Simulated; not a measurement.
# Rh3Ta, r2SCAN: a self-consistent calculation at fixed positions

Program: an electronic-structure code (development build), plane waves with its own PAW datasets. The cell is a slab in vacuum. It was generated, and needn't be a real material.

## Input

Lengths are in Å, energies in eV and positions fractional. Keys for the starting density, mixing and convergence are left out.

```yaml
crystal:
  lattice:
    - [3.75023, 0.0, 0.0]
    - [-0.126713, -4.026346, 0.0]
    - [0.0, 0.0, 18.94919492]
  atoms:
    - { symbol: Rh, position: [0.981992, 0.471913, 0.44856787] }
    - { symbol: Rh, position: [0.483769, 0.551294, 0.55090052] }
    - { symbol: Rh, position: [0.469046, 0.965734, 0.45467908] }
    - { symbol: Ta, position: [0.985766, 0.006295, 0.55143213] }
kpoints:
  mp_grid: { grid: [5, 5, 1], shift: [0.5, 0.5, 0.0] }
magnetization:
  spin_polarized: false
scf:
  occupations: { method: gaussian, width: 0.0707 }
  lower_state_search: "off"
hamiltonian:
  pseudopotentials: { kind: paw }
  xc: r2scan
efield:
  axis: 3
  dipole_correction: true
basis:
  ecutwfc: 500
```

## Result

- Free energy: -29186.6895 eV per cell, -7296.6724 eV per atom (its zero depends on the PAW datasets)
- Energy extrapolated to zero smearing: -29186.6788 eV per cell
- Valence electrons: 64
- k-points at the start of the run: 13
- Spin: not polarised

Electrons near each atom are the smooth valence density's integral over a sphere (radii in Å: Rh 1.40, Ta 1.40). The spheres may overlap, only waves up to 11 Å⁻¹ are summed, and the values aren't ionic charges.

| Atom | Electrons |
|---|---|
| Rh 1 | 16.17 |
| Rh 2 | 16.39 |
| Rh 3 | 16.33 |
| Ta 4 | 11.06 |

Long-wave Fourier components of the smooth valence density, as its integral over the cell times exp(-iG·r), in electrons:

| h k l | d, Å | Re | Im |
|---|---|---|---|
| 0 0 1 | 18.949 | -60.0 | -0.73 |
| 0 0 2 | 9.475 | 49.0 | 1.59 |
| 0 0 3 | 6.316 | -33.5 | -2.58 |
| 0 0 4 | 4.737 | 16.6 | 3.53 |
| 0 1 0 | 4.026 | -3.99 | 4.36 |
| 0 1 1 | 3.938 | 2.44 | -4.86 |
| 0 1 -1 | 3.938 | 4.80 | -3.37 |
| 0 0 5 | 3.790 | -0.93 | -4.22 |
| 1 0 0 | 3.748 | -4.33 | -1.57 |
| 0 1 2 | 3.706 | -0.45 | 4.91 |
| 0 1 -2 | 3.706 | -4.73 | 1.93 |
| 1 0 1 | 3.677 | 4.17 | -0.41 |
| 1 0 -1 | 3.677 | 4.27 | 3.41 |
| 1 0 2 | 3.486 | -3.77 | 2.17 |

This state isn't known to be the ground state.
